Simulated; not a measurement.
# ErPt3, a composed functional: a self-consistent calculation at fixed positions

Program: an electronic-structure code (development build), plane waves with its own PAW datasets. The cell is a known structure type with other elements put in, at an estimated volume. It was generated, and needn't be a real material.

## Input

Lengths are in Å, energies in eV and positions fractional. Keys for the starting density, mixing and convergence are left out.

```yaml
crystal:
  lattice:
    - [4.105276, 0.0, 0.0]
    - [0.0, 4.105276, 0.0]
    - [0.0, 0.0, 4.105276]
  atoms:
    - { symbol: Er, position: [0.0, 0.0, 0.0] }
    - { symbol: Pt, position: [0.0, 0.5, 0.5] }
    - { symbol: Pt, position: [0.5, 0.0, 0.5] }
    - { symbol: Pt, position: [0.5, 0.5, 0.0] }
kpoints:
  mp_grid: { grid: [3, 3, 3], shift: [0, 0, 0] }
magnetization:
  spin_polarized: false
scf:
  occupations: { method: fermi_dirac }
hamiltonian:
  pseudopotentials: { kind: paw }
  xc:
    exchange: hjs_pbesol
    correlation: pbesol
    exx: { coeff: 0.161, omega: 0.256 }
basis:
  ecutwfc: 420
```

## Result

The hybrid ran on the mesh above. Its free energy and density were then corrected to a 5×5×5 mesh, by adding the change that a PBEsol run showed between the two meshes.

- Free energy: -49217.3477 eV per cell, -12304.3369 eV per atom (its zero depends on the PAW datasets)
- Valence electrons: 76
- Spin: not polarised

Electrons near each atom are the smooth valence density's integral over a sphere (radii in Å: Er 1.40, Pt 1.40). The spheres may overlap, only waves up to 11 Å⁻¹ are summed, and the values aren't ionic charges.

| Atom | Electrons |
|---|---|
| Er 1 | 20.21 |
| Pt 2 | 16.99 |
| Pt 3 | 16.99 |
| Pt 4 | 16.98 |

Long-wave Fourier components of the smooth valence density, as its integral over the cell times exp(-iG·r), in electrons:

| h k l | d, Å | Re | Im |
|---|---|---|---|
| 0 0 1 | 4.105 | 3.57 | 0.00 |
| 0 1 0 | 4.105 | 3.57 | 0.00 |
| 1 0 0 | 4.105 | 3.58 | 0.00 |
| 0 1 1 | 2.903 | 3.68 | 0.00 |
| 0 1 -1 | 2.903 | 3.68 | 0.00 |
| 1 0 1 | 2.903 | 3.68 | 0.00 |
| 1 0 -1 | 2.903 | 3.68 | 0.00 |
| 1 1 0 | 2.903 | 3.69 | 0.00 |
| 1 -1 0 | 2.903 | 3.69 | 0.00 |
| 1 1 1 | 2.370 | 36.9 | 0.00 |
| 1 1 -1 | 2.370 | 36.9 | 0.00 |
| 1 -1 1 | 2.370 | 36.9 | 0.00 |
| 1 -1 -1 | 2.370 | 36.9 | 0.00 |
| 0 0 2 | 2.053 | 30.5 | 0.00 |

This state isn't known to be the ground state.
